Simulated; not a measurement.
# W2Hg2O8, r2SCAN: a self-consistent calculation at fixed positions

Program: an electronic-structure code (development build), plane waves with its own PAW datasets. The cell matches entry 2012578 of the Crystallography Open Database, at 1.010 times its volume per atom.

## Input

Lengths are in Å, energies in eV and positions fractional. Keys for the starting density, mixing and convergence are left out.

```yaml
crystal:
  lattice:
    - [0.0, 6.027813, 0.0]
    - [5.70837, -3.013907, 0.0]
    - [2.033936, 0.0, -4.745074]
  atoms:
    - { symbol: W, position: [0.1868, 0.0, 0.75] }
    - { symbol: W, position: [0.8132, 0.0, 0.25] }
    - { symbol: Hg, position: [0.5, 0.5, 0.0] }
    - { symbol: Hg, position: [0.0, 0.5, 0.5] }
    - { symbol: O, position: [0.1884, 0.1932, 0.9709] }
    - { symbol: O, position: [0.9952, 0.8068, 0.5291] }
    - { symbol: O, position: [0.8116, 0.8068, 0.0291] }
    - { symbol: O, position: [0.0048, 0.1932, 0.4709] }
    - { symbol: O, position: [0.4811, 0.2302, 0.5277] }
    - { symbol: O, position: [0.2509, 0.7698, 0.9723] }
    - { symbol: O, position: [0.5189, 0.7698, 0.4723] }
    - { symbol: O, position: [0.7491, 0.2302, 0.0277] }
kpoints:
  mp_grid: { grid: [4, 4, 4], shift: [0.0, 0.5, 0.5] }
magnetization:
  spin_polarized: false
scf:
  occupations: { method: fermi_dirac }
  lower_state_search: "off"
hamiltonian:
  pseudopotentials: { kind: paw }
  xc: r2scan
basis:
  ecutwfc: 500
```

## Result

- Free energy: -52998.5544 eV per cell, -4416.5462 eV per atom (its zero depends on the PAW datasets)
- Energy extrapolated to zero smearing: -52998.5544 eV per cell
- Valence electrons: 116
- k-points at the start of the run: 20
- Spin: not polarised

Electrons near each atom are the smooth valence density's integral over a sphere (radii in Å: W 1.40, Hg 1.40, O 0.95). The spheres may overlap, only waves up to 11 Å⁻¹ are summed, and the values aren't ionic charges.

| Atom | Electrons |
|---|---|
| W 1 | 13.70 |
| W 2 | 13.70 |
| Hg 3 | 18.56 |
| Hg 4 | 18.56 |
| O 5 | 5.80 |
| O 6 | 5.80 |
| O 7 | 5.80 |
| O 8 | 5.80 |
| O 9 | 5.77 |
| O 10 | 5.77 |
| O 11 | 5.77 |
| O 12 | 5.77 |

Long-wave Fourier components of the smooth valence density, as its integral over the cell times exp(-iG·r), in electrons:

| h k l | d, Å | Re | Im |
|---|---|---|---|
| 0 1 0 | 5.247 | -1.60 | 0.00 |
| 1 0 0 | 5.227 | 12.3 | 0.00 |
| 1 -1 0 | 5.227 | 12.3 | 0.00 |
| 1 0 1 | 3.917 | -5.68 | 0.00 |
| 1 -1 -1 | 3.917 | 5.68 | 0.00 |
| 1 0 -1 | 3.213 | -40.2 | 0.00 |
| 1 -1 1 | 3.213 | 40.2 | 0.00 |
| 1 1 1 | 3.069 | 38.7 | 0.00 |
| 1 -2 -1 | 3.069 | -38.7 | 0.00 |
| 1 1 0 | 3.025 | 8.51 | 0.00 |
| 1 -2 0 | 3.025 | 8.51 | 0.00 |
| 2 -1 0 | 3.014 | -29.9 | 0.00 |
| 0 2 0 | 2.623 | 6.34 | 0.00 |
| 2 0 0 | 2.613 | 15.6 | 0.00 |

This state isn't known to be the ground state.
